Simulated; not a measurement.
# Cr2O2Br2, PBE: a self-consistent calculation at fixed positions

Program: an electronic-structure code (development build), plane waves with its own PAW datasets. The cell is strained, with displaced atoms. It was generated, and needn't be a real material.

## Input

Lengths are in Å, energies in eV and positions fractional. Keys for the starting density, mixing and convergence are left out.

```yaml
crystal:
  lattice:
    - [3.964424, 0.028974, -0.14491]
    - [0.024242, 3.273408, 0.022477]
    - [-0.313603, 0.058139, 8.27276]
  atoms:
    - { symbol: Cr, position: [0.225752, 0.25809, 0.094474] }
    - { symbol: Cr, position: [0.737428, 0.755208, 0.894734] }
    - { symbol: O, position: [0.27034, 0.730635, 0.954242] }
    - { symbol: O, position: [0.764888, 0.21367, 0.035805] }
    - { symbol: Br, position: [0.251725, 0.736434, 0.330177] }
    - { symbol: Br, position: [0.771801, 0.226998, 0.688218] }
kpoints:
  mp_grid: { grid: [5, 6, 2], shift: [0.5, 0.0, 0.0] }
magnetization:
  spin_polarized: false
scf:
  occupations: { method: fermi_dirac }
  lower_state_search: "off"
hamiltonian:
  pseudopotentials: { kind: paw }
  xc: pbe
basis:
  ecutwfc: 420
```

## Result

- Free energy: -13457.1501 eV per cell, -2242.8584 eV per atom (its zero depends on the PAW datasets)
- Energy extrapolated to zero smearing: -13456.9637 eV per cell
- Valence electrons: 54
- k-points at the start of the run: 32
- Spin: not polarised

Electrons near each atom are the smooth valence density's integral over a sphere (radii in Å: Cr 1.40, O 0.95, Br 1.40). The spheres may overlap, only waves up to 11 Å⁻¹ are summed, and the values aren't ionic charges.

| Atom | Electrons |
|---|---|
| Cr 1 | 13.78 |
| Cr 2 | 13.93 |
| O 3 | 5.69 |
| O 4 | 5.72 |
| Br 5 | 6.09 |
| Br 6 | 6.20 |

Long-wave Fourier components of the smooth valence density, as its integral over the cell times exp(-iG·r), in electrons:

| h k l | d, Å | Re | Im |
|---|---|---|---|
| 0 0 1 | 8.255 | 26.9 | 1.36 |
| 0 0 2 | 4.128 | 10.2 | 1.73 |
| 1 0 0 | 3.956 | 1.16 | 0.09 |
| 1 0 -1 | 3.676 | 16.9 | 1.36 |
| 1 0 1 | 3.468 | -15.4 | -1.02 |
| 0 1 0 | 3.273 | 0.52 | 0.14 |
| 0 1 1 | 3.058 | -7.70 | 0.04 |
| 0 1 -1 | 3.027 | 8.26 | -1.35 |
| 1 0 -2 | 2.969 | 8.91 | 1.44 |
| 1 0 2 | 2.755 | -8.91 | -3.90 |
| 0 0 3 | 2.752 | 5.19 | -0.80 |
| 0 1 2 | 2.583 | -22.6 | -1.26 |
| 0 1 -2 | 2.546 | 22.7 | -0.59 |
| 1 1 0 | 2.541 | -4.80 | -0.56 |

This state isn't known to be the ground state.
